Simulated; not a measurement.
# Ga9Ru3Sm3, r2SCAN: a self-consistent calculation at fixed positions

Program: an electronic-structure code (development build), plane waves with its own PAW datasets. The cell is a known structure type with other elements put in, at an estimated volume. It was generated, and needn't be a real material.

## Input

Lengths are in Å, energies in eV and positions fractional. Keys for the starting density, mixing and convergence are left out.

```yaml
crystal:
  lattice:
    - [6.548567, 0.0, 0.0]
    - [0.0, 6.548567, 0.0]
    - [0.0, 0.0, 6.548567]
  atoms:
    - { symbol: Ga, position: [0.5, 0.5, 0.5] }
    - { symbol: Ga, position: [0.2113, 0.2113, 0.2113] }
    - { symbol: Ga, position: [0.7887, 0.2113, 0.2113] }
    - { symbol: Ga, position: [0.7887, 0.7887, 0.2113] }
    - { symbol: Ga, position: [0.2113, 0.7887, 0.2113] }
    - { symbol: Ga, position: [0.2113, 0.7887, 0.7887] }
    - { symbol: Ga, position: [0.7887, 0.7887, 0.7887] }
    - { symbol: Ga, position: [0.7887, 0.2113, 0.7887] }
    - { symbol: Ga, position: [0.2113, 0.2113, 0.7887] }
    - { symbol: Ru, position: [0.5, 0.0, 0.0] }
    - { symbol: Ru, position: [0.0, 0.5, 0.0] }
    - { symbol: Ru, position: [0.0, 0.0, 0.5] }
    - { symbol: Sm, position: [0.0, 0.5, 0.5] }
    - { symbol: Sm, position: [0.5, 0.0, 0.5] }
    - { symbol: Sm, position: [0.5, 0.5, 0.0] }
kpoints:
  mp_grid: { grid: [3, 3, 3], shift: [0.5, 0.5, 0.5] }
magnetization:
  spin_polarized: false
scf:
  occupations: { method: fermi_dirac }
  lower_state_search: standard
hamiltonian:
  pseudopotentials: { kind: paw }
  xc: r2scan
basis:
  ecutwfc: 500
```

## Result

- Free energy: -76552.6359 eV per cell, -5103.5091 eV per atom (its zero depends on the PAW datasets)
- Energy extrapolated to zero smearing: -76552.3722 eV per cell
- Valence electrons: 213
- k-points at the start of the run: 14 (the crystal's symmetry wasn't imposed)
- Spin: not polarised

Electrons near each atom are the smooth valence density's integral over a sphere (radii in Å: Ga 1.40, Ru 1.40, Sm 1.40). The spheres may overlap, only waves up to 11 Å⁻¹ are summed, and the values aren't ionic charges.

| Atom | Electrons |
|---|---|
| Ga 1 | 11.83 |
| Ga 2 | 12.15 |
| Ga 3 | 12.15 |
| Ga 4 | 12.15 |
| Ga 5 | 12.15 |
| Ga 6 | 12.15 |
| Ga 7 | 12.15 |
| Ga 8 | 12.15 |
| Ga 9 | 12.15 |
| Ru 10 | 15.08 |
| Ru 11 | 15.08 |
| Ru 12 | 15.08 |
| Sm 13 | 13.75 |
| Sm 14 | 13.75 |
| Sm 15 | 13.75 |

Long-wave Fourier components of the smooth valence density, as its integral over the cell times exp(-iG·r), in electrons:

| h k l | d, Å | Re | Im |
|---|---|---|---|
| 0 0 1 | 6.549 | 11.6 | 0.00 |
| 0 1 0 | 6.549 | 11.6 | 0.00 |
| 1 0 0 | 6.549 | 11.6 | 0.00 |
| 0 1 1 | 4.630 | -8.88 | 0.00 |
| 0 1 -1 | 4.630 | -8.91 | 0.00 |
| 1 0 1 | 4.630 | -8.88 | 0.00 |
| 1 0 -1 | 4.630 | -8.91 | 0.00 |
| 1 1 0 | 4.630 | -8.88 | 0.00 |
| 1 -1 0 | 4.630 | -8.91 | 0.00 |
| 1 1 1 | 3.781 | -12.3 | 0.00 |
| 1 1 -1 | 3.781 | -12.3 | 0.00 |
| 1 -1 1 | 3.781 | -12.3 | 0.00 |
| 1 -1 -1 | 3.781 | -12.3 | 0.00 |
| 0 0 2 | 3.274 | 1.49 | 0.00 |

This state isn't known to be the ground state.
